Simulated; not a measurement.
# Na4Be4H12, r2SCAN: a self-consistent calculation at fixed positions

Program: an electronic-structure code (development build), plane waves with its own PAW datasets. The cell is strained, with displaced atoms. It was generated, and needn't be a real material.

## Input

Lengths are in Å, energies in eV and positions fractional. Keys for the starting density, mixing and convergence are left out.

```yaml
crystal:
  lattice:
    - [3.328488, -0.011565, -3.195007]
    - [0.092279, 6.459991, 0.11541]
    - [3.404517, 0.103844, 3.271036]
  atoms:
    - { symbol: Na, position: [0.998149, 0.245278, 0.492756] }
    - { symbol: Na, position: [0.000836, 0.74915, 0.508252] }
    - { symbol: Na, position: [0.487333, 0.25076, 0.997816] }
    - { symbol: Na, position: [0.5051, 0.748593, 0.004824] }
    - { symbol: Be, position: [0.007488, 0.989393, 0.997899] }
    - { symbol: Be, position: [0.001339, 0.500415, 0.007365] }
    - { symbol: Be, position: [0.494138, 0.994496, 0.509794] }
    - { symbol: Be, position: [0.504042, 0.497708, 0.495369] }
    - { symbol: H, position: [0.250898, 0.996735, 0.745069] }
    - { symbol: H, position: [0.247385, 0.50052, 0.743949] }
    - { symbol: H, position: [0.75312, 0.006963, 0.244316] }
    - { symbol: H, position: [0.745078, 0.500664, 0.249834] }
    - { symbol: H, position: [0.244901, 0.006057, 0.257067] }
    - { symbol: H, position: [0.250645, 0.502321, 0.236817] }
    - { symbol: H, position: [0.745162, 0.997437, 0.73576] }
    - { symbol: H, position: [0.754925, 0.511035, 0.745901] }
    - { symbol: H, position: [0.99958, 0.244464, 0.993207] }
    - { symbol: H, position: [0.003934, 0.755582, 0.998462] }
    - { symbol: H, position: [0.488725, 0.249831, 0.502674] }
    - { symbol: H, position: [0.4954, 0.737631, 0.495379] }
kpoints:
  mp_grid: { grid: [4, 3, 4], shift: [0.5, 0.5, 0.0] }
magnetization:
  spin_polarized: false
scf:
  occupations: { method: methfessel_paxton, width: 0.1366 }
  lower_state_search: "off"
hamiltonian:
  pseudopotentials: { kind: paw }
  xc: r2scan
basis:
  ecutwfc: 500
```

## Result

- Free energy: -6521.1697 eV per cell, -326.0585 eV per atom (its zero depends on the PAW datasets)
- Energy extrapolated to zero smearing: -6521.1697 eV per cell
- Valence electrons: 56
- k-points at the start of the run: 24
- Spin: not polarised

Electrons near each atom are the smooth valence density's integral over a sphere (radii in Å: Na 1.40, Be 1.31, H 0.66). The spheres may overlap, only waves up to 11 Å⁻¹ are summed, and the values aren't ionic charges.

| Atom | Electrons |
|---|---|
| Na 1 | 8.46 |
| Na 2 | 8.48 |
| Na 3 | 8.46 |
| Na 4 | 8.47 |
| Be 5 | 2.22 |
| Be 6 | 2.16 |
| Be 7 | 2.19 |
| Be 8 | 2.24 |
| H 9 | 0.75 |
| H 10 | 0.73 |
| H 11 | 0.72 |
| H 12 | 0.74 |
| H 13 | 0.72 |
| H 14 | 0.72 |
| H 15 | 0.72 |
| H 16 | 0.71 |
| H 17 | 0.72 |
| H 18 | 0.75 |
| H 19 | 0.73 |
| H 20 | 0.74 |

Long-wave Fourier components of the smooth valence density, as its integral over the cell times exp(-iG·r), in electrons:

| h k l | d, Å | Re | Im |
|---|---|---|---|
| 0 1 0 | 6.455 | 0.08 | 0.17 |
| 0 0 1 | 4.714 | -0.09 | -0.04 |
| 1 0 0 | 4.610 | 0.05 | -0.50 |
| 0 1 1 | 3.891 | -0.75 | 0.12 |
| 1 -1 0 | 3.763 | 1.15 | -0.07 |
| 1 1 0 | 3.740 | -0.33 | -0.04 |
| 0 1 -1 | 3.728 | 0.19 | -0.06 |
| 1 0 1 | 3.365 | -21.8 | -0.25 |
| 1 0 -1 | 3.231 | -21.7 | -0.53 |
| 0 2 0 | 3.228 | -21.7 | -0.71 |
| 1 1 1 | 3.018 | -1.84 | -0.12 |
| 1 -1 1 | 2.951 | 1.68 | -0.05 |
| 1 -1 -1 | 2.931 | -0.23 | 0.16 |
| 1 1 -1 | 2.849 | 0.08 | 0.33 |

This state isn't known to be the ground state.
